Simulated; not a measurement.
# F6NaNiLu2, r2SCAN +U: a self-consistent calculation at fixed positions

Program: an electronic-structure code (development build), plane waves with its own PAW datasets. The cell is a known structure type with other elements put in, at an estimated volume. It was generated, and needn't be a real material.

## Input

Lengths are in Å, energies in eV and positions fractional. Keys for the starting density, mixing and convergence are left out.

```yaml
crystal:
  lattice:
    - [0.0, 3.97194068, 3.97194068]
    - [3.97194068, 0.0, 3.97194068]
    - [3.97194068, 3.97194068, 0.0]
  atoms:
    - { symbol: F, position: [0.785, 0.215, 0.215] }
    - { symbol: F, position: [0.215, 0.785, 0.215] }
    - { symbol: F, position: [0.215, 0.785, 0.785] }
    - { symbol: F, position: [0.785, 0.215, 0.785] }
    - { symbol: F, position: [0.215, 0.215, 0.785] }
    - { symbol: F, position: [0.785, 0.785, 0.215] }
    - { symbol: Na, position: [0.5, 0.5, 0.5] }
    - { symbol: Ni, position: [0.0, 0.0, 0.0] }
    - { symbol: Lu, position: [0.25, 0.25, 0.25] }
    - { symbol: Lu, position: [0.75, 0.75, 0.75] }
kpoints:
  mp_grid: { grid: [4, 4, 4], shift: [0.0, 0.0, 0.0] }
magnetization:
  spin_polarized: true
  magnetic_field: -4.25
scf:
  occupations: { method: fermi_dirac, width: 0.1037 }
hamiltonian:
  pseudopotentials: { kind: paw }
  xc: r2scan
  hubbard: { projectors: atomic, sites: [{ species: Ni, l: d, u_eff: 4.18 }] }
basis:
  ecutwfc: 500
```

## Result

- Free energy: -41679.4990 eV per cell, -4167.9499 eV per atom (its zero depends on the PAW datasets)
- Energy extrapolated to zero smearing: -41679.4503 eV per cell
- Valence electrons: 119
- k-points at the start of the run: 8
- Spin: collinear
- Total spin moment of the cell: about -4.4 μB

Electrons near each atom are the smooth valence density's integral over a sphere (radii in Å: F 0.96, Na 1.40, Ni 1.38, Lu 1.40). The spheres may overlap, only waves up to 11 Å⁻¹ are summed, and the values aren't ionic charges. The spin moments are the program's own, from other spheres that don't overlap.

| Atom | Electrons | Spin moment, μB |
|---|---|---|
| F 1 | 6.85 | -0.08 |
| F 2 | 6.85 | -0.08 |
| F 3 | 6.85 | -0.08 |
| F 4 | 6.85 | -0.08 |
| F 5 | 6.85 | -0.08 |
| F 6 | 6.85 | -0.08 |
| Na 7 | 8.56 | -0.01 |
| Ni 8 | 21.62 | -1.61 |
| Lu 9 | 22.64 | -0.49 |
| Lu 10 | 22.64 | -0.49 |

Eigenvalues of the Hubbard occupation matrices (spin up; spin down):

- Ni 8 3d: 0.26 0.26 0.99 0.99 0.99; 0.99 0.99 0.99 0.99 0.99

Long-wave Fourier components of the smooth valence density, as its integral over the cell times exp(-iG·r), in electrons:

| h k l | d, Å | Re | Im |
|---|---|---|---|
| 0 0 1 | 4.586 | 16.2 | 0.00 |
| 0 1 0 | 4.586 | 16.2 | 0.00 |
| 1 0 0 | 4.586 | 16.2 | 0.00 |
| 1 1 1 | 4.586 | 16.2 | 0.00 |
| 0 1 1 | 3.972 | -3.43 | 0.00 |
| 1 0 1 | 3.972 | -3.43 | 0.00 |
| 1 1 0 | 3.972 | -3.43 | 0.00 |
| 0 1 -1 | 2.809 | 43.9 | 0.00 |
| 1 0 -1 | 2.809 | 43.9 | 0.00 |
| 1 1 2 | 2.809 | 43.9 | 0.00 |
| 1 2 1 | 2.809 | 43.9 | 0.00 |
| 1 -1 0 | 2.809 | 43.9 | 0.00 |
| 2 1 1 | 2.809 | 43.9 | 0.00 |
| 0 1 2 | 2.395 | 4.32 | 0.00 |

This state isn't known to be the ground state.
